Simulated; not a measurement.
# Tm2N4H8, PBE: a self-consistent calculation at fixed positions

Program: an electronic-structure code (development build), plane waves with its own PAW datasets. The cell is a known structure type with other elements put in, then strained and with its atoms displaced. It was generated, and needn't be a real material.

## Input

Lengths are in Å, energies in eV and positions fractional. Keys for the starting density, mixing and convergence are left out.

```yaml
crystal:
  lattice:
    - [-0.005514, 5.138143, -0.008117]
    - [5.142012, -0.005514, 0.043185]
    - [2.524977, 2.574448, -5.160202]
  atoms:
    - { symbol: Tm, position: [0.991879, 0.005983, 0.996484] }
    - { symbol: Tm, position: [0.761613, 0.248336, 0.495699] }
    - { symbol: "N", position: [0.235072, 0.24173, 0.515217] }
    - { symbol: "N", position: [0.997693, 0.49362, 0.004101] }
    - { symbol: "N", position: [0.503402, 0.008073, 0.999809] }
    - { symbol: "N", position: [0.746174, 0.756155, 0.500933] }
    - { symbol: H, position: [0.30966, 0.462103, 0.391332] }
    - { symbol: H, position: [0.216568, 0.55971, 0.884592] }
    - { symbol: H, position: [0.308316, 0.14906, 0.380509] }
    - { symbol: H, position: [0.9011, 0.55277, 0.886453] }
    - { symbol: H, position: [0.446458, 0.093028, 0.117042] }
    - { symbol: H, position: [0.529891, 0.694626, 0.608641] }
    - { symbol: H, position: [0.441895, 0.787567, 0.11729] }
    - { symbol: H, position: [0.841969, 0.696893, 0.615488] }
kpoints:
  mp_grid: { grid: [4, 4, 4], shift: [0.5, 0.5, 0.5] }
magnetization:
  spin_polarized: false
scf:
  occupations: { method: fermi_dirac }
  lower_state_search: "off"
hamiltonian:
  pseudopotentials: { kind: paw }
  xc: pbe
basis:
  ecutwfc: 420
```

## Result

- Free energy: -27493.0405 eV per cell, -1963.7886 eV per atom (its zero depends on the PAW datasets)
- Energy extrapolated to zero smearing: -27492.6636 eV per cell
- Valence electrons: 74
- k-points at the start of the run: 32
- Spin: not polarised

Electrons near each atom are the smooth valence density's integral over a sphere (radii in Å: Tm 1.40, N 1.02, H 0.66). The spheres may overlap, only waves up to 11 Å⁻¹ are summed, and the values aren't ionic charges.

| Atom | Electrons |
|---|---|
| Tm 1 | 20.88 |
| Tm 2 | 20.87 |
| N 3 | 5.18 |
| N 4 | 5.26 |
| N 5 | 5.31 |
| N 6 | 5.30 |
| H 7 | 0.92 |
| H 8 | 0.96 |
| H 9 | 0.89 |
| H 10 | 0.99 |
| H 11 | 1.12 |
| H 12 | 1.00 |
| H 13 | 0.94 |
| H 14 | 1.03 |

Long-wave Fourier components of the smooth valence density, as its integral over the cell times exp(-iG·r), in electrons:

| h k l | d, Å | Re | Im |
|---|---|---|---|
| 0 0 1 | 5.177 | 0.00 | 0.21 |
| 0 1 0 | 4.636 | 18.4 | -18.8 |
| 1 0 1 | 4.608 | 17.0 | -16.3 |
| 1 0 0 | 4.597 | 19.3 | 18.8 |
| 0 1 1 | 4.575 | 17.0 | 17.0 |
| 1 -1 0 | 3.638 | -0.08 | 3.47 |
| 1 1 1 | 3.631 | -0.06 | 1.57 |
| 1 -1 1 | 2.997 | 15.5 | 0.90 |
| 1 1 0 | 2.986 | 15.7 | -1.21 |
| 1 1 2 | 2.959 | 15.6 | 1.29 |
| 1 -1 -1 | 2.957 | 15.5 | -1.57 |
| 0 1 -1 | 2.888 | 16.4 | 15.4 |
| 1 0 2 | 2.869 | 16.6 | 18.2 |
| 1 0 -1 | 2.861 | 14.7 | -16.1 |

This state isn't known to be the ground state.
